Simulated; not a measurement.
# CdH4, CAM-B3LYP: a self-consistent calculation at fixed positions

Program: an electronic-structure code (development build), plane waves with its own PAW datasets. The system is an isolated atom, molecule or cluster in a periodic box.

## Input

Lengths are in Å, energies in eV and positions fractional. Keys for the starting density, mixing and convergence are left out.

```yaml
crystal:
  lattice:
    - [10.018077, 0.0, 0.0]
    - [0.0, 10.018077, 0.0]
    - [0.0, 0.0, 10.018077]
  atoms:
    - { symbol: Cd, position: [0.5, 0.5, 0.5] }
    - { symbol: H, position: [0.596510741, 0.596510741, 0.596510741] }
    - { symbol: H, position: [0.596510741, 0.403489259, 0.403489259] }
    - { symbol: H, position: [0.403489259, 0.596510741, 0.403489259] }
    - { symbol: H, position: [0.403489259, 0.403489259, 0.596510741] }
kpoints:
  mp_grid: { grid: [1, 1, 1], shift: [0, 0, 0] }
magnetization:
  spin_polarized: false
scf:
  occupations: { method: fermi_dirac, width: 0.0288 }
hamiltonian:
  pseudopotentials: { kind: paw }
  xc: cam_b3lyp
basis:
  ecutwfc: 420
```

## Result

- Free energy: -8330.1213 eV per cell, -1666.0243 eV per atom (its zero depends on the PAW datasets)
- Valence electrons: 24
- Spin: not polarised

Electrons near each atom are the smooth valence density's integral over a sphere (radii in Å: Cd 1.40, H 0.66). The spheres may overlap, only waves up to 11 Å⁻¹ are summed, and the values aren't ionic charges.

| Atom | Electrons |
|---|---|
| Cd 1 | 19.14 |
| H 2 | 0.60 |
| H 3 | 0.60 |
| H 4 | 0.60 |
| H 5 | 0.60 |

Long-wave Fourier components of the smooth valence density, as its integral over the cell times exp(-iG·r), in electrons:

| h k l | d, Å | Re | Im |
|---|---|---|---|
| 0 0 1 | 10.018 | -22.2 | 0.00 |
| 0 1 0 | 10.018 | -22.3 | 0.00 |
| 1 0 0 | 10.018 | -22.3 | 0.00 |
| 0 1 1 | 7.084 | 20.8 | 0.00 |
| 0 1 -1 | 7.084 | 20.8 | 0.00 |
| 1 0 1 | 7.084 | 20.8 | 0.00 |
| 1 0 -1 | 7.084 | 20.8 | 0.00 |
| 1 1 0 | 7.084 | 20.9 | 0.00 |
| 1 -1 0 | 7.084 | 20.9 | 0.00 |
| 1 1 1 | 5.784 | -19.6 | -0.68 |
| 1 1 -1 | 5.784 | -19.6 | 0.68 |
| 1 -1 1 | 5.784 | -19.6 | 0.68 |
| 1 -1 -1 | 5.784 | -19.6 | -0.68 |
| 0 0 2 | 5.009 | 18.0 | 0.00 |

This state isn't known to be the ground state.
